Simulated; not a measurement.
# Li4Sm4, PBE +U: a self-consistent calculation at fixed positions

Program: an electronic-structure code (development build), plane waves with its own PAW datasets. The cell is a known structure type with other elements put in, at an estimated volume. It was generated, and needn't be a real material.

## Input

Lengths are in Å, energies in eV and positions fractional. Keys for the starting density, mixing and convergence are left out.

```yaml
crystal:
  lattice:
    - [3.43432951, 3.43432951, 6.86865901]
    - [6.86865901, 3.43432951, 3.43432951]
    - [3.43432951, 6.86865901, 3.43432951]
  atoms:
    - { symbol: Li, position: [0.25, 0.25, 0.25] }
    - { symbol: Li, position: [0.75, 0.75, 0.75] }
    - { symbol: Li, position: [0.375, 0.375, 0.375] }
    - { symbol: Li, position: [0.875, 0.875, 0.875] }
    - { symbol: Sm, position: [0.0, 0.0, 0.0] }
    - { symbol: Sm, position: [0.5, 0.5, 0.5] }
    - { symbol: Sm, position: [0.125, 0.125, 0.125] }
    - { symbol: Sm, position: [0.625, 0.625, 0.625] }
kpoints:
  mp_grid: { grid: [4, 4, 4], shift: [0.0, 0.0, 0.0] }
magnetization:
  spin_polarized: true
scf:
  occupations: { method: fermi_dirac }
hamiltonian:
  pseudopotentials: { kind: paw }
  xc: pbe
  hubbard: { projectors: atomic, sites: [{ species: Sm, l: f, u_eff: 5.8 }] }
basis:
  ecutwfc: 420
```

## Result

- Free energy: -33791.3370 eV per cell, -4223.9171 eV per atom (its zero depends on the PAW datasets)
- Energy extrapolated to zero smearing: -33791.2637 eV per cell
- Valence electrons: 76
- k-points at the start of the run: 36 (the crystal's symmetry wasn't imposed)
- Spin: collinear
- Total spin moment of the cell: about 0.0 μB

Electrons near each atom are the smooth valence density's integral over a sphere (radii in Å: Li 1.40, Sm 1.40). The spheres may overlap, only waves up to 11 Å⁻¹ are summed, and the values aren't ionic charges. The spin moments are the program's own, from other spheres that don't overlap.

| Atom | Electrons | Spin moment, μB |
|---|---|---|
| Li 1 | 2.85 | 0.01 |
| Li 2 | 2.85 | -0.01 |
| Li 3 | 2.85 | 0.01 |
| Li 4 | 2.85 | -0.01 |
| Sm 5 | 14.09 | -5.96 |
| Sm 6 | 14.09 | 5.96 |
| Sm 7 | 14.09 | 5.96 |
| Sm 8 | 14.09 | -5.96 |

Long-wave Fourier components of the smooth valence density, as its integral over the cell times exp(-iG·r), in electrons:

| h k l | d, Å | Re | Im |
|---|---|---|---|
| 2 2 2 | 3.966 | 17.5 | 17.5 |
| 0 1 1 | 3.966 | 17.5 | -17.5 |
| 1 0 1 | 3.966 | 17.5 | -17.5 |
| 1 1 0 | 3.966 | 17.5 | -17.5 |
| 1 2 1 | 3.434 | 0.00 | -0.03 |
| 2 1 1 | 3.434 | 0.00 | -0.03 |
| 1 1 2 | 3.434 | 0.00 | -0.03 |
| 3 3 2 | 2.428 | 34.4 | 0.00 |
| 2 3 3 | 2.428 | 34.4 | 0.00 |
| 3 2 3 | 2.428 | 34.5 | 0.00 |
| 1 -1 0 | 2.428 | 34.5 | 0.00 |
| 0 1 -1 | 2.428 | 34.5 | 0.00 |
| 1 0 -1 | 2.428 | 34.5 | 0.00 |
| 1 -1 -1 | 2.095 | 0.02 | 0.02 |

This state isn't known to be the ground state. An open f shell has many self-consistent states, and a run often ends in a higher one.
